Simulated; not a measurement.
# LuZn, PBE: a self-consistent calculation at fixed positions

Program: an electronic-structure code (development build), plane waves with its own PAW datasets. The cell matches entry 1523860 of the Crystallography Open Database, at 0.982 times its volume per atom.

## Input

Lengths are in Å, energies in eV and positions fractional. Keys for the starting density, mixing and convergence are left out.

```yaml
crystal:
  lattice:
    - [3.470082, 0.0, 0.0]
    - [0.0, 3.470082, 0.0]
    - [0.0, 0.0, 3.470082]
  atoms:
    - { symbol: Lu, position: [0.0, 0.0, 0.0] }
    - { symbol: Zn, position: [0.5, 0.5, 0.5] }
kpoints:
  mp_grid: { grid: [5, 5, 5], shift: [0.0, 0.0, 0.0] }
magnetization:
  spin_polarized: false
scf:
  occupations: { method: fermi_dirac }
  lower_state_search: "off"
hamiltonian:
  pseudopotentials: { kind: paw }
  xc: pbe
basis:
  ecutwfc: 420
```

## Result

- Free energy: -18052.1266 eV per cell, -9026.0633 eV per atom (its zero depends on the PAW datasets)
- Energy extrapolated to zero smearing: -18052.0948 eV per cell
- Valence electrons: 37
- k-points at the start of the run: 10
- Spin: not polarised

Electrons near each atom are the smooth valence density's integral over a sphere (radii in Å: Lu 1.40, Zn 1.40). The spheres may overlap, only waves up to 11 Å⁻¹ are summed, and the values aren't ionic charges.

| Atom | Electrons |
|---|---|
| Lu 1 | 22.85 |
| Zn 2 | 11.29 |

Long-wave Fourier components of the smooth valence density, as its integral over the cell times exp(-iG·r), in electrons:

| h k l | d, Å | Re | Im |
|---|---|---|---|
| 0 0 1 | 3.470 | 9.41 | 0.00 |
| 0 1 0 | 3.470 | 9.41 | 0.00 |
| 1 0 0 | 3.470 | 9.41 | 0.00 |
| 0 1 1 | 2.454 | 22.4 | 0.00 |
| 0 1 -1 | 2.454 | 22.4 | 0.00 |
| 1 0 1 | 2.454 | 22.4 | 0.00 |
| 1 0 -1 | 2.454 | 22.4 | 0.00 |
| 1 1 0 | 2.454 | 22.4 | 0.00 |
| 1 -1 0 | 2.454 | 22.4 | 0.00 |
| 1 1 1 | 2.003 | 6.34 | 0.00 |
| 1 1 -1 | 2.003 | 6.34 | 0.00 |
| 1 -1 1 | 2.003 | 6.34 | 0.00 |
| 1 -1 -1 | 2.003 | 6.34 | 0.00 |
| 0 0 2 | 1.735 | 16.3 | 0.00 |

This state isn't known to be the ground state.
